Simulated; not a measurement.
# Ir2Ga2, PBE: a self-consistent calculation at fixed positions

Program: an electronic-structure code (development build), plane waves with its own PAW datasets. The cell is strained, with displaced atoms. It was generated, and needn't be a real material.

## Input

Lengths are in Å, energies in eV and positions fractional. Keys for the starting density, mixing and convergence are left out.

```yaml
crystal:
  lattice:
    - [3.020267, -0.013727, -3.016288]
    - [-0.003272, 3.043315, 0.010455]
    - [3.04671, 0.007183, 3.042732]
  atoms:
    - { symbol: Ir, position: [0.003177, 0.493699, 0.587348] }
    - { symbol: Ir, position: [0.491161, 0.553166, 0.977994] }
    - { symbol: Ga, position: [0.990464, 0.979751, 0.004425] }
    - { symbol: Ga, position: [0.543511, 0.985421, 0.474162] }
kpoints:
  mp_grid: { grid: [4, 6, 4], shift: [0.0, 0.0, 0.5] }
magnetization:
  spin_polarized: false
scf:
  occupations: { method: fermi_dirac }
  lower_state_search: "off"
hamiltonian:
  pseudopotentials: { kind: paw }
  xc: pbe
basis:
  ecutwfc: 420
```

## Result

- Free energy: -31436.9224 eV per cell, -7859.2306 eV per atom (its zero depends on the PAW datasets)
- Energy extrapolated to zero smearing: -31436.8944 eV per cell
- Valence electrons: 60
- k-points at the start of the run: 48
- Spin: not polarised

Electrons near each atom are the smooth valence density's integral over a sphere (radii in Å: Ir 1.40, Ga 1.40). The spheres may overlap, only waves up to 11 Å⁻¹ are summed, and the values aren't ionic charges.

| Atom | Electrons |
|---|---|
| Ir 1 | 16.25 |
| Ir 2 | 16.23 |
| Ga 3 | 12.75 |
| Ga 4 | 12.49 |

Long-wave Fourier components of the smooth valence density, as its integral over the cell times exp(-iG·r), in electrons:

| h k l | d, Å | Re | Im |
|---|---|---|---|
| 0 0 1 | 4.306 | 1.93 | 6.58 |
| 1 0 0 | 4.268 | 0.40 | 2.54 |
| 0 1 0 | 3.043 | -1.51 | 4.98 |
| 1 0 1 | 3.033 | -0.19 | 2.81 |
| 1 0 -1 | 3.029 | -1.34 | -7.39 |
| 0 1 1 | 2.489 | -0.64 | -3.55 |
| 1 -1 0 | 2.486 | -0.09 | 5.90 |
| 0 1 -1 | 2.481 | -0.55 | 9.95 |
| 1 1 0 | 2.470 | -0.34 | 0.57 |
| 1 -1 -1 | 2.154 | 25.6 | 0.67 |
| 0 0 2 | 2.153 | 23.3 | -2.03 |
| 1 -1 1 | 2.151 | 25.3 | -2.60 |
| 1 1 1 | 2.146 | 26.4 | -3.12 |
| 1 1 -1 | 2.140 | 25.2 | -0.05 |

This state isn't known to be the ground state.
